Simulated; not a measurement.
# O12Ti3B4, r2SCAN: a self-consistent calculation at fixed positions

Program: an electronic-structure code (development build), plane waves with its own PAW datasets. The cell is a crystal's, with a point defect. It was generated, and needn't be a real material.

## Input

Lengths are in Å, energies in eV and positions fractional. Keys for the starting density, mixing and convergence are left out.

```yaml
crystal:
  lattice:
    - [6.880816, 4.052233, 0.115819]
    - [-2.281871, 4.031909, 0.011483]
    - [0.049772, -2.645058, 4.950825]
  atoms:
    - { symbol: O, position: [0.473772, 0.709785, 0.755041] }
    - { symbol: O, position: [0.968868, 0.216515, 0.732435] }
    - { symbol: O, position: [0.276203, 0.236268, 0.758607] }
    - { symbol: O, position: [0.757759, 0.714569, 0.728547] }
    - { symbol: O, position: [0.133504, 0.645001, 0.747769] }
    - { symbol: O, position: [0.639808, 0.174338, 0.730427] }
    - { symbol: O, position: [0.0182, 0.764837, 0.27395] }
    - { symbol: O, position: [0.519283, 0.288926, 0.252768] }
    - { symbol: O, position: [0.214715, 0.268681, 0.240104] }
    - { symbol: O, position: [0.733969, 0.770531, 0.2471] }
    - { symbol: O, position: [0.382019, 0.842995, 0.241259] }
    - { symbol: O, position: [0.891076, 0.308777, 0.273163] }
    - { symbol: Ti, position: [0.992591, 0.030644, 0.020737] }
    - { symbol: Ti, position: [0.474927, 0.525523, 0.00543] }
    - { symbol: Ti, position: [0.730874, 0.258709, 0.475881] }
    - { symbol: B, position: [0.121267, 0.331982, 0.73954] }
    - { symbol: B, position: [0.610912, 0.85899, 0.748183] }
    - { symbol: B, position: [0.355743, 0.125956, 0.244967] }
    - { symbol: B, position: [0.88591, 0.60508, 0.19663] }
kpoints:
  mp_grid: { grid: [3, 4, 4], shift: [0.5, 0.5, 0.0] }
magnetization:
  spin_polarized: false
scf:
  occupations: { method: methfessel_paxton, width: 0.201 }
  lower_state_search: "off"
hamiltonian:
  pseudopotentials: { kind: paw }
  xc: r2scan
basis:
  ecutwfc: 500
```

## Result

- Free energy: -14978.4120 eV per cell, -788.3375 eV per atom (its zero depends on the PAW datasets)
- Energy extrapolated to zero smearing: -14978.4129 eV per cell
- Valence electrons: 120
- k-points at the start of the run: 24
- Spin: not polarised

Electrons near each atom are the smooth valence density's integral over a sphere (radii in Å: O 0.95, Ti 1.40, B 1.15). The spheres may overlap, only waves up to 11 Å⁻¹ are summed, and the values aren't ionic charges.

| Atom | Electrons |
|---|---|
| O 1 | 5.93 |
| O 2 | 5.94 |
| O 3 | 5.93 |
| O 4 | 5.96 |
| O 5 | 5.74 |
| O 6 | 5.82 |
| O 7 | 6.01 |
| O 8 | 5.88 |
| O 9 | 5.93 |
| O 10 | 5.85 |
| O 11 | 5.98 |
| O 12 | 5.87 |
| Ti 13 | 11.28 |
| Ti 14 | 11.60 |
| Ti 15 | 11.56 |
| B 16 | 5.63 |
| B 17 | 5.16 |
| B 18 | 5.44 |
| B 19 | 5.37 |

Long-wave Fourier components of the smooth valence density, as its integral over the cell times exp(-iG·r), in electrons:

| h k l | d, Å | Re | Im |
|---|---|---|---|
| 1 0 0 | 7.767 | -0.46 | 9.06 |
| 0 0 1 | 4.974 | 7.31 | -2.69 |
| 1 0 -1 | 4.716 | -1.33 | -9.80 |
| 0 1 0 | 4.207 | -1.95 | -9.99 |
| 0 1 -1 | 4.192 | 1.33 | 11.5 |
| 2 0 0 | 3.883 | 8.19 | 1.39 |
| 1 1 -1 | 3.878 | 6.95 | -1.66 |
| 1 -1 0 | 3.833 | 9.25 | 5.62 |
| 1 0 1 | 3.807 | 0.20 | -13.0 |
| 1 1 0 | 3.578 | 10.4 | -2.11 |
| 1 -1 1 | 3.525 | 9.19 | 5.31 |
| 2 0 -1 | 3.478 | 8.04 | 8.79 |
| 2 1 -1 | 3.026 | -0.23 | -9.93 |
| 2 -1 0 | 2.978 | 1.59 | -6.24 |

This state isn't known to be the ground state.
